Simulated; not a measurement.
# Au2Hg2Cl8, a composed functional: a self-consistent calculation at fixed positions

Program: an electronic-structure code (development build), plane waves with its own PAW datasets. The cell is a known structure type with other elements put in, at an estimated volume. It was generated, and needn't be a real material.

## Input

Lengths are in Å, energies in eV and positions fractional. Keys for the starting density, mixing and convergence are left out.

```yaml
crystal:
  lattice:
    - [0.0, 5.82813, 0.0]
    - [6.152304, -2.914065, 0.0]
    - [2.02876, 0.0, -9.471357]
  atoms:
    - { symbol: Au, position: [0.0, 0.5, 0.5] }
    - { symbol: Au, position: [0.5, 0.5, 0.0] }
    - { symbol: Hg, position: [0.226, 0.0, 0.75] }
    - { symbol: Hg, position: [0.774, 0.0, 0.25] }
    - { symbol: Cl, position: [0.7956, 0.124, 0.57] }
    - { symbol: Cl, position: [0.6716, 0.876, 0.93] }
    - { symbol: Cl, position: [0.2044, 0.876, 0.43] }
    - { symbol: Cl, position: [0.3284, 0.124, 0.07] }
    - { symbol: Cl, position: [0.7211, 0.5388, 0.645] }
    - { symbol: Cl, position: [0.1823, 0.4612, 0.855] }
    - { symbol: Cl, position: [0.2789, 0.4612, 0.355] }
    - { symbol: Cl, position: [0.8177, 0.5388, 0.145] }
kpoints:
  mp_grid: { grid: [4, 3, 2], shift: [0.0, 0.5, 0.0] }
magnetization:
  spin_polarized: false
scf:
  occupations: { method: fermi_dirac }
  lower_state_search: "off"
hamiltonian:
  pseudopotentials: { kind: paw }
  xc: { exchange: { pbe: 0.6, rpbe: 0.4 }, correlation: pbe }
basis:
  ecutwfc: 420
```

## Result

- Free energy: -62599.4992 eV per cell, -5216.6249 eV per atom (its zero depends on the PAW datasets)
- Energy extrapolated to zero smearing: -62599.4084 eV per cell
- Valence electrons: 134
- k-points at the start of the run: 14
- Spin: not polarised

Electrons near each atom are the smooth valence density's integral over a sphere (radii in Å: Au 1.40, Hg 1.40, Cl 1.28). The spheres may overlap, only waves up to 11 Å⁻¹ are summed, and the values aren't ionic charges.

| Atom | Electrons |
|---|---|
| Au 1 | 18.06 |
| Au 2 | 18.06 |
| Hg 3 | 18.30 |
| Hg 4 | 18.30 |
| Cl 5 | 6.20 |
| Cl 6 | 6.20 |
| Cl 7 | 6.20 |
| Cl 8 | 6.20 |
| Cl 9 | 6.21 |
| Cl 10 | 6.21 |
| Cl 11 | 6.21 |
| Cl 12 | 6.21 |

Long-wave Fourier components of the smooth valence density, as its integral over the cell times exp(-iG·r), in electrons:

| h k l | d, Å | Re | Im |
|---|---|---|---|
| 0 1 0 | 6.016 | -4.17 | 0.00 |
| 1 0 0 | 5.245 | 5.54 | 0.00 |
| 1 -1 0 | 5.245 | 5.54 | 0.00 |
| 1 0 1 | 4.777 | -10.6 | 0.00 |
| 1 -1 -1 | 4.777 | 10.6 | 0.00 |
| 0 0 2 | 4.736 | 6.29 | 0.00 |
| 1 0 -1 | 4.421 | -55.5 | 0.00 |
| 1 -1 1 | 4.421 | 55.5 | 0.00 |
| 0 1 2 | 4.170 | -52.0 | 0.00 |
| 1 0 2 | 3.686 | 10.9 | 0.00 |
| 1 -1 -2 | 3.686 | 10.9 | 0.00 |
| 0 1 -2 | 3.392 | -36.6 | 0.00 |
| 1 0 -2 | 3.365 | -20.7 | 0.00 |
| 1 -1 2 | 3.365 | -20.7 | 0.00 |

This state isn't known to be the ground state.
